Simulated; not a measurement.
# Ba2LaNbO6, PBE: a self-consistent calculation at fixed positions

Program: an electronic-structure code (development build), plane waves with its own PAW datasets. The cell is strained, with displaced atoms. It was generated, and needn't be a real material.

## Input

Lengths are in Å, energies in eV and positions fractional. Keys for the starting density, mixing and convergence are left out.

```yaml
crystal:
  lattice:
    - [1.733306, 3.002101, 4.887493]
    - [1.753165, -3.023933, 4.893891]
    - [3.479968, -0.006255, -4.888326]
  atoms:
    - { symbol: Ba, position: [0.251419, 0.248528, 0.767537] }
    - { symbol: Ba, position: [0.735669, 0.734042, 0.234531] }
    - { symbol: La, position: [0.006458, 0.988285, 0.013072] }
    - { symbol: Nb, position: [0.508133, 0.491511, 0.509266] }
    - { symbol: O, position: [0.261672, 0.274271, 0.331894] }
    - { symbol: O, position: [0.701551, 0.712586, 0.62063] }
    - { symbol: O, position: [0.284998, 0.75553, 0.732539] }
    - { symbol: O, position: [0.251414, 0.724715, 0.269151] }
    - { symbol: O, position: [0.721266, 0.241747, 0.266983] }
    - { symbol: O, position: [0.751971, 0.314245, 0.743426] }
kpoints:
  mp_grid: { grid: [4, 4, 4], shift: [0.0, 0.0, 0.0] }
magnetization:
  spin_polarized: false
scf:
  occupations: { method: fermi_dirac }
  lower_state_search: "off"
hamiltonian:
  pseudopotentials: { kind: paw }
  xc: pbe
basis:
  ecutwfc: 420
```

## Result

- Free energy: -26119.7072 eV per cell, -2611.9707 eV per atom (its zero depends on the PAW datasets)
- Energy extrapolated to zero smearing: -26119.7072 eV per cell
- Valence electrons: 80
- k-points at the start of the run: 36
- Spin: not polarised

Electrons near each atom are the smooth valence density's integral over a sphere (radii in Å: Ba 1.40, La 1.40, Nb 1.40, O 0.95). The spheres may overlap, only waves up to 11 Å⁻¹ are summed, and the values aren't ionic charges.

| Atom | Electrons |
|---|---|
| Ba 1 | 7.37 |
| Ba 2 | 7.40 |
| La 3 | 8.47 |
| Nb 4 | 12.89 |
| O 5 | 5.72 |
| O 6 | 5.79 |
| O 7 | 5.75 |
| O 8 | 5.75 |
| O 9 | 5.76 |
| O 10 | 5.84 |

Long-wave Fourier components of the smooth valence density, as its integral over the cell times exp(-iG·r), in electrons:

| h k l | d, Å | Re | Im |
|---|---|---|---|
| 0 1 0 | 4.934 | -7.73 | 0.33 |
| 0 0 1 | 4.919 | -10.0 | -1.11 |
| 1 0 0 | 4.903 | -7.30 | -0.07 |
| 1 1 -1 | 4.890 | -7.24 | 0.69 |
| 1 1 0 | 4.256 | 15.0 | -3.87 |
| 1 0 -1 | 4.256 | 14.1 | 0.02 |
| 0 1 -1 | 4.248 | 14.2 | 1.19 |
| 0 1 1 | 3.023 | 11.6 | -2.42 |
| 1 -1 0 | 3.013 | 9.01 | -1.33 |
| 1 2 -1 | 3.007 | 9.70 | 3.71 |
| 1 0 1 | 3.006 | 11.7 | -2.32 |
| 1 1 -2 | 3.000 | 6.24 | 2.14 |
| 2 1 -1 | 2.996 | 9.20 | -0.41 |
| 1 -1 -1 | 2.576 | -6.51 | 0.21 |

This state isn't known to be the ground state.
